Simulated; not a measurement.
# Fe3I, a composed functional: a self-consistent calculation at fixed positions

Program: an electronic-structure code (development build), plane waves with its own PAW datasets. The cell is a known structure type with other elements put in, at an estimated volume. It was generated, and needn't be a real material.

## Input

Lengths are in Å, energies in eV and positions fractional. Keys for the starting density, mixing and convergence are left out.

```yaml
crystal:
  lattice:
    - [4.242689, 0.0, 0.0]
    - [0.0, 4.242689, 0.0]
    - [0.0, 0.0, 4.242689]
  atoms:
    - { symbol: Fe, position: [0.0, 0.5, 0.5] }
    - { symbol: Fe, position: [0.5, 0.0, 0.5] }
    - { symbol: Fe, position: [0.5, 0.5, 0.0] }
    - { symbol: I, position: [0.0, 0.0, 0.0] }
kpoints:
  mp_grid: { grid: [3, 3, 3], shift: [0, 0, 0] }
magnetization:
  spin_polarized: false
scf:
  occupations: { method: fermi_dirac }
hamiltonian:
  pseudopotentials: { kind: paw }
  xc: { exchange: pbe, correlation: pbe, exx: { coeff: 0.101 } }
basis:
  ecutwfc: 420
```

## Result

The hybrid ran on the mesh above. Its free energy and density were then corrected to a 4×4×4 mesh, by adding the change that a PBE run showed between the two meshes.

- Free energy: -20944.3875 eV per cell, -5236.0969 eV per atom (its zero depends on the PAW datasets)
- Valence electrons: 65
- k-points at the start of the run: 4
- Spin: not polarised

Electrons near each atom are the smooth valence density's integral over a sphere (radii in Å: Fe 1.40, I 1.40). The spheres may overlap, only waves up to 11 Å⁻¹ are summed, and the values aren't ionic charges.

| Atom | Electrons |
|---|---|
| Fe 1 | 15.17 |
| Fe 2 | 15.17 |
| Fe 3 | 15.17 |
| I 4 | 14.88 |

Long-wave Fourier components of the smooth valence density, as its integral over the cell times exp(-iG·r), in electrons:

| h k l | d, Å | Re | Im |
|---|---|---|---|
| 0 0 1 | 4.243 | -0.76 | 0.00 |
| 0 1 0 | 4.243 | -0.76 | 0.00 |
| 1 0 0 | 4.243 | -0.76 | 0.00 |
| 0 1 1 | 3.000 | -1.38 | 0.00 |
| 0 1 -1 | 3.000 | -1.38 | 0.00 |
| 1 0 1 | 3.000 | -1.38 | 0.00 |
| 1 0 -1 | 3.000 | -1.38 | 0.00 |
| 1 1 0 | 3.000 | -1.38 | 0.00 |
| 1 -1 0 | 3.000 | -1.38 | 0.00 |
| 1 1 1 | 2.450 | 38.2 | 0.00 |
| 1 1 -1 | 2.450 | 38.2 | 0.00 |
| 1 -1 1 | 2.450 | 38.2 | 0.00 |
| 1 -1 -1 | 2.450 | 38.2 | 0.00 |
| 0 0 2 | 2.121 | 33.7 | 0.00 |

This state isn't known to be the ground state.
